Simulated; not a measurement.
# O4Bi2Li3, HSE06: a self-consistent calculation at fixed positions

Program: an electronic-structure code (development build), plane waves with its own PAW datasets. The system is an isolated atom, molecule or cluster in a periodic box.

## Input

Lengths are in Å, energies in eV and positions fractional. Keys for the starting density, mixing and convergence are left out.

```yaml
crystal:
  lattice:
    - [18.678297, 0.0, 0.0]
    - [0.0, 18.678297, 0.0]
    - [0.0, 0.0, 18.678297]
  atoms:
    - { symbol: O, position: [0.5, 0.5, 0.5] }
    - { symbol: Bi, position: [0.498776567, 0.500027163, 0.630292806] }
    - { symbol: O, position: [0.384244395, 0.508148928, 0.630292806] }
    - { symbol: Li, position: [0.347541398, 0.573068719, 0.565146403] }
    - { symbol: O, position: [0.384244395, 0.63798851, 0.5] }
    - { symbol: Li, position: [0.347541398, 0.573068719, 0.434853597] }
    - { symbol: O, position: [0.384244395, 0.508148928, 0.369707194] }
    - { symbol: Bi, position: [0.498776567, 0.500027163, 0.369707194] }
    - { symbol: Li, position: [0.347541398, 0.573068719, 0.304560791] }
kpoints:
  mp_grid: { grid: [1, 1, 1], shift: [0, 0, 0] }
magnetization:
  spin_polarized: false
scf:
  occupations: { method: fermi_dirac, width: 0.0177 }
hamiltonian:
  pseudopotentials: { kind: paw }
  xc: hse06
basis:
  ecutwfc: 420
```

## Result

- Free energy: -27674.0944 eV per cell, -3074.8994 eV per atom (its zero depends on the PAW datasets)
- Valence electrons: 63
- k-points at the start of the run: 1
- Spin: not polarised

Electrons near each atom are the smooth valence density's integral over a sphere (radii in Å: O 0.95, Bi 1.40, Li 1.40). The spheres may overlap, only waves up to 11 Å⁻¹ are summed, and the values aren't ionic charges.

| Atom | Electrons |
|---|---|
| O 1 | 5.41 |
| Bi 2 | 12.58 |
| O 3 | 5.51 |
| Li 4 | 3.40 |
| O 5 | 5.46 |
| Li 6 | 3.48 |
| O 7 | 5.63 |
| Bi 8 | 12.62 |
| Li 9 | 2.76 |

Long-wave Fourier components of the smooth valence density, as its integral over the cell times exp(-iG·r), in electrons:

| h k l | d, Å | Re | Im |
|---|---|---|---|
| 0 0 1 | 18.678 | -47.0 | -2.43 |
| 0 1 0 | 18.678 | -58.9 | 9.07 |
| 1 0 0 | 18.678 | -54.0 | -19.4 |
| 0 1 1 | 13.208 | 44.3 | -5.78 |
| 0 1 -1 | 13.208 | 42.4 | -10.1 |
| 1 0 1 | 13.208 | 38.4 | 16.3 |
| 1 0 -1 | 13.208 | 42.0 | 13.3 |
| 1 1 0 | 13.208 | 57.3 | 10.8 |
| 1 -1 0 | 13.208 | 44.5 | 23.1 |
| 1 1 1 | 10.784 | -42.0 | -9.24 |
| 1 1 -1 | 10.784 | -44.1 | -5.09 |
| 1 -1 1 | 10.784 | -29.7 | -18.7 |
| 1 -1 -1 | 10.784 | -34.1 | -17.5 |
| 0 0 2 | 9.339 | 11.7 | 1.80 |

This state isn't known to be the ground state.
